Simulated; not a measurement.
# Pt4Er4Ge8, RPBE: a self-consistent calculation at fixed positions

Program: an electronic-structure code (development build), plane waves with its own PAW datasets. The cell is strained, with displaced atoms. It was generated, and needn't be a real material.

## Input

Lengths are in Å, energies in eV and positions fractional. Keys for the starting density, mixing and convergence are left out.

```yaml
crystal:
  lattice:
    - [-0.01058, 0.070363, 8.550478]
    - [4.312393, 0.006704, -0.005219]
    - [2.174194, 7.965799, -4.21205]
  atoms:
    - { symbol: Pt, position: [0.398024, 0.324186, 0.316734] }
    - { symbol: Pt, position: [0.134909, 0.682531, 0.724048] }
    - { symbol: Pt, position: [0.621623, 0.694179, 0.699676] }
    - { symbol: Pt, position: [0.90857, 0.370562, 0.289976] }
    - { symbol: Er, position: [0.701617, 0.822162, 0.389186] }
    - { symbol: Er, position: [0.303631, 0.180256, 0.61873] }
    - { symbol: Ge, position: [0.586286, 0.482217, 0.140733] }
    - { symbol: Ge, position: [0.420569, 0.59529, 0.818691] }
    - { symbol: Ge, position: [0.082118, 0.3676, 0.187665] }
    - { symbol: Ge, position: [0.934935, 0.619572, 0.84436] }
    - { symbol: Er, position: [0.270328, 0.021088, 0.987915] }
    - { symbol: Er, position: [0.748886, 0.941095, 0.000147] }
    - { symbol: Ge, position: [0.65064, 0.192607, 0.584316] }
    - { symbol: Ge, position: [0.097347, 0.778419, 0.406686] }
    - { symbol: Ge, position: [0.347007, 0.810875, 0.39248] }
    - { symbol: Ge, position: [0.918478, 0.178892, 0.577526] }
kpoints:
  mp_grid: { grid: [3, 4, 3], shift: [0.0, 0.0, 0.5] }
magnetization:
  spin_polarized: false
scf:
  occupations: { method: fermi_dirac, width: 0.0105 }
  lower_state_search: "off"
hamiltonian:
  pseudopotentials: { kind: paw }
  xc: rpbe
basis:
  ecutwfc: 420
```

## Result

- Free energy: -132948.6029 eV per cell, -8309.2877 eV per atom (its zero depends on the PAW datasets)
- Energy extrapolated to zero smearing: -132948.5755 eV per cell
- Valence electrons: 272
- k-points at the start of the run: 19
- Spin: not polarised

Electrons near each atom are the smooth valence density's integral over a sphere (radii in Å: Pt 1.40, Er 1.40, Ge 1.40). The spheres may overlap, only waves up to 11 Å⁻¹ are summed, and the values aren't ionic charges.

| Atom | Electrons |
|---|---|
| Pt 1 | 17.42 |
| Pt 2 | 17.42 |
| Pt 3 | 17.41 |
| Pt 4 | 17.54 |
| Er 5 | 20.20 |
| Er 6 | 20.29 |
| Ge 7 | 13.21 |
| Ge 8 | 13.71 |
| Ge 9 | 13.63 |
| Ge 10 | 13.14 |
| Er 11 | 19.96 |
| Er 12 | 19.99 |
| Ge 13 | 13.67 |
| Ge 14 | 13.34 |
| Ge 15 | 13.67 |
| Ge 16 | 13.27 |

Long-wave Fourier components of the smooth valence density, as its integral over the cell times exp(-iG·r), in electrons:

| h k l | d, Å | Re | Im |
|---|---|---|---|
| 0 0 1 | 7.997 | -26.7 | 1.07 |
| 1 0 0 | 7.592 | -8.33 | -3.43 |
| 1 0 -1 | 7.489 | -6.17 | 6.39 |
| 1 0 1 | 4.558 | 11.1 | -2.82 |
| 1 0 -2 | 4.491 | -9.50 | 5.86 |
| 2 0 -1 | 4.275 | -12.2 | 9.45 |
| 0 1 1 | 4.167 | -24.8 | 15.8 |
| 0 1 0 | 4.160 | 0.88 | 12.4 |
| 0 0 2 | 3.998 | -9.24 | 8.72 |
| 1 -1 -1 | 3.854 | 1.76 | -4.01 |
| 1 1 0 | 3.846 | -19.3 | -3.88 |
| 2 0 0 | 3.796 | -25.1 | 0.34 |
| 2 0 -2 | 3.744 | -11.4 | 1.82 |
| 1 1 1 | 3.480 | -14.8 | 0.41 |

This state isn't known to be the ground state.
